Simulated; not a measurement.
# SF7Cs2As2, PBE: a self-consistent calculation at fixed positions

Program: an electronic-structure code (development build), plane waves with its own PAW datasets. The cell is a crystal's, with a point defect. It was generated, and needn't be a real material.

## Input

Lengths are in Å, energies in eV and positions fractional. Keys for the starting density, mixing and convergence are left out.

```yaml
crystal:
  lattice:
    - [6.894336, -0.002014, 0.010021]
    - [-0.001487, 5.076951, 0.008305]
    - [-3.301361, 0.014397, 8.17649]
  atoms:
    - { symbol: S, position: [0.544767, 0.949893, 0.704107] }
    - { symbol: F, position: [0.456977, 0.461916, 0.296306] }
    - { symbol: Cs, position: [0.094782, 0.786622, 0.772419] }
    - { symbol: Cs, position: [0.902644, 0.274382, 0.211068] }
    - { symbol: F, position: [0.505332, 0.356138, 0.87216] }
    - { symbol: F, position: [0.513237, 0.863263, 0.133382] }
    - { symbol: As, position: [0.543241, 0.283044, 0.688637] }
    - { symbol: As, position: [0.458815, 0.798586, 0.312738] }
    - { symbol: F, position: [0.841427, 0.31384, 0.825526] }
    - { symbol: F, position: [0.160619, 0.815424, 0.167997] }
    - { symbol: F, position: [0.236147, 0.292819, 0.582423] }
    - { symbol: F, position: [0.756983, 0.785294, 0.404921] }
kpoints:
  mp_grid: { grid: [3, 4, 3], shift: [0.5, 0.0, 0.0] }
magnetization:
  spin_polarized: true
scf:
  occupations: { method: gaussian, width: 0.1586 }
hamiltonian:
  pseudopotentials: { kind: paw }
  xc: pbe
basis:
  ecutwfc: 420
```

## Result

- Free energy: -27615.7063 eV per cell, -2301.3089 eV per atom (its zero depends on the PAW datasets)
- Energy extrapolated to zero smearing: -27615.7008 eV per cell
- Valence electrons: 103
- k-points at the start of the run: 19
- Spin: collinear
- Total spin moment of the cell: about -1.0 μB

Electrons near each atom are the smooth valence density's integral over a sphere (radii in Å: S 1.32, F 0.96, Cs 1.40, As 1.40). The spheres may overlap, only waves up to 11 Å⁻¹ are summed, and the values aren't ionic charges. The spin moments are the program's own, from other spheres that don't overlap.

| Atom | Electrons | Spin moment, μB |
|---|---|---|
| S 1 | 6.41 | -0.10 |
| F 2 | 6.77 | -0.01 |
| Cs 3 | 6.68 | 0.00 |
| Cs 4 | 6.68 | 0.00 |
| F 5 | 6.74 | -0.06 |
| F 6 | 6.73 | 0.00 |
| As 7 | 15.58 | -0.08 |
| As 8 | 15.14 | 0.00 |
| F 9 | 6.67 | -0.10 |
| F 10 | 6.68 | -0.01 |
| F 11 | 6.67 | -0.10 |
| F 12 | 6.70 | 0.00 |

Long-wave Fourier components of the smooth valence density, as its integral over the cell times exp(-iG·r), in electrons:

| h k l | d, Å | Re | Im |
|---|---|---|---|
| 0 0 1 | 8.181 | -6.97 | -1.61 |
| 1 0 0 | 6.397 | -30.9 | 0.62 |
| 1 0 -1 | 6.309 | 13.2 | -0.99 |
| 0 1 0 | 5.077 | -0.22 | -0.67 |
| 0 1 1 | 4.320 | 33.0 | -6.18 |
| 1 0 1 | 4.318 | 1.91 | 3.40 |
| 0 1 -1 | 4.308 | -31.8 | 5.61 |
| 1 0 -2 | 4.238 | 25.9 | 1.58 |
| 0 0 2 | 4.091 | -35.8 | 0.58 |
| 1 1 0 | 3.978 | 8.71 | -0.39 |
| 1 -1 0 | 3.975 | -6.55 | -1.33 |
| 1 -1 -1 | 3.959 | -40.0 | -4.65 |
| 1 1 -1 | 3.952 | 38.3 | -6.78 |
| 2 0 -1 | 3.446 | -5.84 | 1.05 |

This state isn't known to be the ground state.
